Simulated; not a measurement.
# OSiH2, r2SCAN: a self-consistent calculation at fixed positions

Program: an electronic-structure code (development build), plane waves with its own PAW datasets. The system is an isolated atom, molecule or cluster in a periodic box.

## Input

Lengths are in Å, energies in eV and positions fractional. Keys for the starting density, mixing and convergence are left out.

```yaml
crystal:
  lattice:
    - [8.989838, 0.0, 0.0]
    - [0.0, 9.434527, 0.0]
    - [0.0, 0.0, 9.973773]
  atoms:
    - { symbol: O, position: [0.498598608, 0.563006458, 0.623162294], spin: -1.0 }
    - { symbol: Si, position: [0.538703199, 0.484046476, 0.468024084], spin: 1.0 }
    - { symbol: H, position: [0.583570296, 0.582477102, 0.376837706] }
    - { symbol: H, position: [0.416429704, 0.417522898, 0.428856671] }
kpoints:
  mp_grid: { grid: [1, 1, 1], shift: [0.0, 0.0, 0.0] }
magnetization:
  spin_polarized: true
scf:
  occupations: { method: fermi_dirac }
hamiltonian:
  pseudopotentials: { kind: paw }
  xc: r2scan
basis:
  ecutwfc: 500
```

## Result

- Free energy: -1235.8258 eV per cell, -308.9564 eV per atom (its zero depends on the PAW datasets)
- Energy extrapolated to zero smearing: -1235.8256 eV per cell
- Valence electrons: 12
- k-points at the start of the run: 1
- Spin: collinear
- Total spin moment of the cell: about 0.0 μB

Electrons near each atom are the smooth valence density's integral over a sphere (radii in Å: O 0.95, Si 1.40, H 0.66). The spheres may overlap, only waves up to 11 Å⁻¹ are summed, and the values aren't ionic charges. The spin moments are the program's own, from other spheres that don't overlap.

| Atom | Electrons | Spin moment, μB |
|---|---|---|
| O 1 | 5.49 | -0.38 |
| Si 2 | 4.21 | 0.02 |
| H 3 | 0.79 | 0.00 |
| H 4 | 0.82 | 0.00 |

Long-wave Fourier components of the smooth valence density, as its integral over the cell times exp(-iG·r), in electrons:

| h k l | d, Å | Re | Im |
|---|---|---|---|
| 0 0 1 | 9.974 | -9.09 | 2.62 |
| 0 1 0 | 9.434 | -10.5 | 2.11 |
| 1 0 0 | 8.990 | -10.8 | 0.65 |
| 0 1 1 | 6.854 | 6.42 | -3.69 |
| 0 1 -1 | 6.854 | 9.49 | 1.06 |
| 1 0 1 | 6.678 | 8.46 | -3.19 |
| 1 0 -1 | 6.678 | 7.89 | 2.22 |
| 1 1 0 | 6.508 | 9.05 | -2.60 |
| 1 -1 0 | 6.508 | 9.97 | 1.47 |
| 1 1 1 | 5.450 | -5.58 | 4.42 |
| 1 1 -1 | 5.450 | -8.04 | -0.99 |
| 1 -1 1 | 5.450 | -9.27 | 1.32 |
| 1 -1 -1 | 5.450 | -5.78 | -3.04 |
| 0 0 2 | 4.987 | 2.70 | -3.11 |

This state isn't known to be the ground state.
